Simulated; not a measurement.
# O2Lu2Se6, PBE: a self-consistent calculation at fixed positions

Program: an electronic-structure code (development build), plane waves with its own PAW datasets. The cell is a known structure type with other elements put in, then strained and with its atoms displaced. It was generated, and needn't be a real material.

## Input

Lengths are in Å, energies in eV and positions fractional. Keys for the starting density, mixing and convergence are left out.

```yaml
crystal:
  lattice:
    - [3.7501, -0.067064, -0.070131]
    - [1.984189, -6.20101, -0.02523]
    - [0.173077, 0.014915, -9.675495]
  atoms:
    - { symbol: O, position: [0.749108, 0.488947, 0.760617] }
    - { symbol: O, position: [0.256193, 0.500317, 0.249731] }
    - { symbol: Lu, position: [0.981604, 0.016083, 0.003578] }
    - { symbol: Lu, position: [0.01163, 0.008701, 0.503881] }
    - { symbol: Se, position: [0.367374, 0.29665, 0.943032] }
    - { symbol: Se, position: [0.63048, 0.704668, 0.436301] }
    - { symbol: Se, position: [0.632822, 0.709643, 0.062805] }
    - { symbol: Se, position: [0.372775, 0.286939, 0.556239] }
    - { symbol: Se, position: [0.097367, 0.833938, 0.741178] }
    - { symbol: Se, position: [0.930139, 0.171042, 0.24907] }
kpoints:
  mp_grid: { grid: [5, 3, 2], shift: [0.5, 0.0, 0.5] }
magnetization:
  spin_polarized: false
scf:
  occupations: { method: cold, width: 0.1521 }
  lower_state_search: "off"
hamiltonian:
  pseudopotentials: { kind: paw }
  xc: pbe
basis:
  ecutwfc: 420
```

## Result

- Free energy: -63407.8947 eV per cell, -6340.7895 eV per atom (its zero depends on the PAW datasets)
- Energy extrapolated to zero smearing: -63407.8974 eV per cell
- Valence electrons: 158
- k-points at the start of the run: 15
- Spin: not polarised

Electrons near each atom are the smooth valence density's integral over a sphere (radii in Å: O 0.95, Lu 1.40, Se 1.40). The spheres may overlap, only waves up to 11 Å⁻¹ are summed, and the values aren't ionic charges.

| Atom | Electrons |
|---|---|
| O 1 | 5.18 |
| O 2 | 5.19 |
| Lu 3 | 23.16 |
| Lu 4 | 23.24 |
| Se 5 | 14.87 |
| Se 6 | 14.77 |
| Se 7 | 14.77 |
| Se 8 | 14.91 |
| Se 9 | 14.83 |
| Se 10 | 14.84 |

Long-wave Fourier components of the smooth valence density, as its integral over the cell times exp(-iG·r), in electrons:

| h k l | d, Å | Re | Im |
|---|---|---|---|
| 0 0 1 | 9.671 | -0.36 | -1.17 |
| 0 1 0 | 6.165 | 32.3 | -4.13 |
| 0 1 -1 | 5.208 | 2.89 | -2.15 |
| 0 1 1 | 5.189 | -5.27 | -0.60 |
| 0 0 2 | 4.835 | 44.0 | -2.78 |
| 0 1 -2 | 3.812 | 26.1 | 0.15 |
| 0 1 2 | 3.797 | 27.8 | -7.85 |
| 1 1 0 | 3.621 | 33.5 | -4.14 |
| 1 0 0 | 3.550 | 25.2 | -0.85 |
| 1 1 1 | 3.430 | -17.5 | 4.28 |
| 1 0 1 | 3.372 | 14.6 | 3.77 |
| 1 1 -1 | 3.353 | 16.2 | 0.52 |
| 1 0 -1 | 3.294 | -14.7 | 4.28 |
| 0 0 3 | 3.224 | 0.79 | -0.86 |

This state isn't known to be the ground state.
